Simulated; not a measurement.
# KErSb2, r2SCAN: a self-consistent calculation at fixed positions

Program: an electronic-structure code (development build), plane waves with its own PAW datasets. The cell is a known structure type with other elements put in, then strained and with its atoms displaced. It was generated, and needn't be a real material.

## Input

Lengths are in Å, energies in eV and positions fractional. Keys for the starting density, mixing and convergence are left out.

```yaml
crystal:
  lattice:
    - [2.098266, 3.641291, -0.052442]
    - [-2.12466, 3.65653, -0.017982]
    - [-0.054417, -2.507192, 7.725366]
  atoms:
    - { symbol: K, position: [0.490606, 0.438903, 0.480168] }
    - { symbol: Er, position: [0.995598, 0.975376, 0.999418] }
    - { symbol: Sb, position: [0.315358, 0.218388, 0.753684] }
    - { symbol: Sb, position: [0.697045, 0.816029, 0.21759] }
kpoints:
  mp_grid: { grid: [5, 5, 3], shift: [0.5, 0.0, 0.5] }
magnetization:
  spin_polarized: false
scf:
  occupations: { method: fermi_dirac }
  lower_state_search: standard
hamiltonian:
  pseudopotentials: { kind: paw }
  xc: r2scan
basis:
  ecutwfc: 500
```

## Result

- Free energy: -26638.2813 eV per cell, -6659.5703 eV per atom (its zero depends on the PAW datasets)
- Energy extrapolated to zero smearing: -26638.0809 eV per cell
- Valence electrons: 61
- k-points at the start of the run: 38
- Spin: not polarised

Electrons near each atom are the smooth valence density's integral over a sphere (radii in Å: K 1.40, Er 1.40, Sb 1.40). The spheres may overlap, only waves up to 11 Å⁻¹ are summed, and the values aren't ionic charges.

| Atom | Electrons |
|---|---|
| K 1 | 7.98 |
| Er 2 | 20.05 |
| Sb 3 | 13.17 |
| Sb 4 | 13.29 |

Long-wave Fourier components of the smooth valence density, as its integral over the cell times exp(-iG·r), in electrons:

| h k l | d, Å | Re | Im |
|---|---|---|---|
| 0 0 1 | 7.700 | 15.4 | -0.66 |
| 0 0 2 | 3.850 | 2.06 | -2.13 |
| 0 1 0 | 3.624 | 16.8 | -0.31 |
| 1 1 -1 | 3.615 | 9.35 | 1.30 |
| 1 0 0 | 3.585 | 2.78 | 0.43 |
| 1 0 -1 | 3.498 | 2.32 | 2.52 |
| 0 1 -1 | 3.490 | 3.26 | 7.48 |
| 1 1 0 | 3.460 | 0.99 | 8.20 |
| 1 1 -2 | 3.112 | 36.8 | -2.26 |
| 0 1 1 | 3.102 | 37.1 | 4.50 |
| 1 0 1 | 3.048 | 35.4 | 2.23 |
| 1 0 -2 | 2.894 | 11.8 | 0.68 |
| 0 1 -2 | 2.866 | 0.78 | 3.92 |
| 1 1 1 | 2.837 | 6.65 | 0.23 |

This state isn't known to be the ground state.
